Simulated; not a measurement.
# Pb2Ni3S2, r2SCAN: a self-consistent calculation at fixed positions

Program: an electronic-structure code (development build), plane waves with its own PAW datasets. The cell is strained, with displaced atoms. It was generated, and needn't be a real material.

## Input

Lengths are in Å, energies in eV and positions fractional. Keys for the starting density, mixing and convergence are left out.

```yaml
crystal:
  lattice:
    - [2.881035, -1.463944, -4.5534]
    - [0.139131, 3.331695, -4.610964]
    - [2.770652, 1.560869, 4.451536]
  atoms:
    - { symbol: Pb, position: [0.941226, 0.017162, 0.950513] }
    - { symbol: Pb, position: [0.516935, 0.491475, 0.512707] }
    - { symbol: Ni, position: [0.507735, 3.4e-05, 0.503859], spin: 2.0 }
    - { symbol: Ni, position: [0.00331, 0.50063, 0.505627], spin: -2.0 }
    - { symbol: Ni, position: [0.962246, 0.028401, 0.482823], spin: 2.0 }
    - { symbol: S, position: [0.298963, 0.289311, 0.847262] }
    - { symbol: S, position: [0.733378, 0.717324, 0.148514] }
kpoints:
  mp_grid: { grid: [4, 4, 4], shift: [0.5, 0.5, 0.5] }
magnetization:
  spin_polarized: true
scf:
  occupations: { method: fermi_dirac }
hamiltonian:
  pseudopotentials: { kind: paw }
  xc: r2scan
basis:
  ecutwfc: 500
```

## Result

- Free energy: -43191.0349 eV per cell, -6170.1478 eV per atom (its zero depends on the PAW datasets)
- Energy extrapolated to zero smearing: -43190.9818 eV per cell
- Valence electrons: 94
- k-points at the start of the run: 32
- Spin: collinear, with every site's spin moment under 0.01 μB

Electrons near each atom are the smooth valence density's integral over a sphere (radii in Å: Pb 1.40, Ni 1.38, S 1.32). The spheres may overlap, only waves up to 11 Å⁻¹ are summed, and the values aren't ionic charges.

| Atom | Electrons |
|---|---|
| Pb 1 | 12.07 |
| Pb 2 | 12.08 |
| Ni 3 | 17.92 |
| Ni 4 | 17.82 |
| Ni 5 | 17.75 |
| S 6 | 5.47 |
| S 7 | 5.44 |

Long-wave Fourier components of the smooth valence density, as its integral over the cell times exp(-iG·r), in electrons:

| h k l | d, Å | Re | Im |
|---|---|---|---|
| 0 1 0 | 4.623 | 13.7 | -4.38 |
| 0 0 1 | 4.573 | -42.9 | 3.28 |
| 1 0 0 | 4.545 | 13.0 | 9.12 |
| 1 1 -1 | 4.533 | 14.2 | -0.02 |
| 1 1 0 | 4.107 | -3.33 | 4.89 |
| 0 1 -1 | 3.911 | -3.46 | 2.06 |
| 1 0 -1 | 3.863 | -3.01 | -1.52 |
| 0 1 1 | 2.842 | 3.79 | 2.01 |
| 1 2 -1 | 2.841 | 5.65 | 1.30 |
| 1 0 1 | 2.823 | 2.98 | -2.03 |
| 2 1 -1 | 2.787 | 4.89 | -1.08 |
| 1 -1 0 | 2.761 | 2.98 | 7.91 |
| 1 1 -2 | 2.735 | 2.80 | -4.77 |
| 1 2 0 | 2.471 | 14.3 | -0.61 |

This state isn't known to be the ground state.
